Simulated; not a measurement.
# Ta2I4O2, PBEsol: a self-consistent calculation at fixed positions

Program: an electronic-structure code (development build), plane waves with its own PAW datasets. The cell matches entry 2004011 of the Crystallography Open Database, at 1.008 times its volume per atom.

## Input

Lengths are in Å, energies in eV and positions fractional. Keys for the starting density, mixing and convergence are left out.

```yaml
crystal:
  lattice:
    - [0.0, 3.873354, 0.0]
    - [7.673409, -1.936677, 0.0]
    - [1.980767, 0.0, -7.220645]
  atoms:
    - { symbol: Ta, position: [0.00031, 0.00062, 0.7074] }
    - { symbol: Ta, position: [0.99969, 0.99938, 0.2926] }
    - { symbol: I, position: [0.12782, 0.25564, 0.9322] }
    - { symbol: I, position: [0.87218, 0.74436, 0.0678] }
    - { symbol: I, position: [0.15473, 0.30946, 0.4143] }
    - { symbol: I, position: [0.84527, 0.69054, 0.5857] }
    - { symbol: O, position: [0.4977, 0.9954, 0.707] }
    - { symbol: O, position: [0.5023, 0.0046, 0.293] }
kpoints:
  mp_grid: { grid: [5, 3, 3], shift: [0.0, 0.5, 0.5] }
magnetization:
  spin_polarized: false
scf:
  occupations: { method: fermi_dirac }
  lower_state_search: "off"
hamiltonian:
  pseudopotentials: { kind: paw }
  xc: pbesol
basis:
  ecutwfc: 420
```

## Result

- Free energy: -50469.3777 eV per cell, -6308.6722 eV per atom (its zero depends on the PAW datasets)
- Energy extrapolated to zero smearing: -50469.3748 eV per cell
- Valence electrons: 106
- k-points at the start of the run: 23
- Spin: not polarised

Electrons near each atom are the smooth valence density's integral over a sphere (radii in Å: Ta 1.40, I 1.40, O 0.95). The spheres may overlap, only waves up to 11 Å⁻¹ are summed, and the values aren't ionic charges.

| Atom | Electrons |
|---|---|
| Ta 1 | 11.46 |
| Ta 2 | 11.46 |
| I 3 | 15.13 |
| I 4 | 15.13 |
| I 5 | 15.16 |
| I 6 | 15.16 |
| O 7 | 5.75 |
| O 8 | 5.75 |

Long-wave Fourier components of the smooth valence density, as the integral over the cell of the density times exp(-iG·r), in electrons:

| h k l | d, Å | Re | Im |
|---|---|---|---|
| 0 1 0 | 7.400 | 21.9 | 0.00 |
| 0 0 1 | 7.221 | -7.38 | 0.00 |
| 0 1 1 | 6.026 | -2.52 | 0.00 |
| 0 1 -1 | 4.596 | 1.55 | 0.00 |
| 1 0 0 | 3.747 | 36.1 | 0.00 |
| 1 -1 0 | 3.747 | 36.1 | 0.00 |
| 0 2 1 | 3.716 | -6.40 | 0.00 |
| 0 2 0 | 3.700 | -15.2 | 0.00 |
| 0 1 2 | 3.647 | 10.6 | 0.00 |
| 0 0 2 | 3.610 | 4.77 | 0.00 |
| 1 0 1 | 3.421 | -0.77 | 0.00 |
| 1 -1 -1 | 3.421 | -0.77 | 0.00 |
| 1 0 -1 | 3.239 | 4.39 | 0.00 |
| 1 -1 1 | 3.239 | 4.39 | 0.00 |

This state isn't known to be the ground state.
